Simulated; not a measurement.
# SnHgNa2Se4, r2SCAN: a self-consistent calculation at fixed positions

Program: an electronic-structure code (development build), plane waves with its own PAW datasets. The cell is a known structure type with other elements put in, then strained and with its atoms displaced. It was generated, and needn't be a real material.

## Input

Lengths are in Å, energies in eV and positions fractional. Keys for the starting density, mixing and convergence are left out.

```yaml
crystal:
  lattice:
    - [-3.833753, 3.81836, 3.336331]
    - [3.868136, -3.821704, 3.38013]
    - [4.021019, 4.00897, -3.340213]
  atoms:
    - { symbol: Sn, position: [0.557056, 0.546664, 0.0213] }
    - { symbol: Hg, position: [0.933031, 0.985353, 0.95741] }
    - { symbol: Na, position: [0.514197, 0.037239, 0.542244] }
    - { symbol: Na, position: [0.011287, 0.442807, 0.437678] }
    - { symbol: Se, position: [0.612344, 0.594389, 0.713709] }
    - { symbol: Se, position: [0.444605, 0.142016, 0.024813] }
    - { symbol: Se, position: [0.987048, 0.946437, 0.390573] }
    - { symbol: Se, position: [0.134909, 0.471047, 0.986915] }
kpoints:
  mp_grid: { grid: [4, 4, 3], shift: [0.5, 0.0, 0.0] }
magnetization:
  spin_polarized: false
scf:
  occupations: { method: fermi_dirac, width: 0.0728 }
  lower_state_search: "off"
hamiltonian:
  pseudopotentials: { kind: paw }
  xc: r2scan
basis:
  ecutwfc: 500
```

## Result

- Free energy: -44759.0401 eV per cell, -5594.8800 eV per atom (its zero depends on the PAW datasets)
- Energy extrapolated to zero smearing: -44759.0401 eV per cell
- Valence electrons: 116
- k-points at the start of the run: 24
- Spin: not polarised

Electrons near each atom are the smooth valence density's integral over a sphere (radii in Å: Sn 1.40, Hg 1.40, Na 1.40, Se 1.40). The spheres may overlap, only waves up to 11 Å⁻¹ are summed, and the values aren't ionic charges.

| Atom | Electrons |
|---|---|
| Sn 1 | 12.66 |
| Hg 2 | 18.88 |
| Na 3 | 8.15 |
| Na 4 | 8.16 |
| Se 5 | 15.75 |
| Se 6 | 15.16 |
| Se 7 | 15.02 |
| Se 8 | 15.10 |

Long-wave Fourier components of the smooth valence density, as its integral over the cell times exp(-iG·r), in electrons:

| h k l | d, Å | Re | Im |
|---|---|---|---|
| 0 0 1 | 5.689 | 27.2 | 5.76 |
| 1 -1 0 | 5.424 | 28.3 | 0.46 |
| 0 1 0 | 5.138 | 2.99 | -0.83 |
| 0 1 -1 | 5.099 | -0.98 | 1.83 |
| 1 0 0 | 5.092 | 4.32 | 5.79 |
| 1 0 -1 | 5.087 | 2.14 | 8.16 |
| 1 -1 -1 | 3.941 | 16.8 | -3.66 |
| 1 -1 1 | 3.910 | 10.0 | 11.6 |
| 1 1 -1 | 3.358 | -7.93 | 13.0 |
| 0 1 1 | 3.177 | -11.8 | -17.1 |
| 1 0 1 | 3.158 | -13.8 | -20.1 |
| 1 0 -2 | 3.154 | 7.46 | -46.3 |
| 0 1 -2 | 3.149 | 13.1 | -26.5 |
| 1 -2 0 | 3.084 | 12.0 | -37.3 |

This state isn't known to be the ground state.
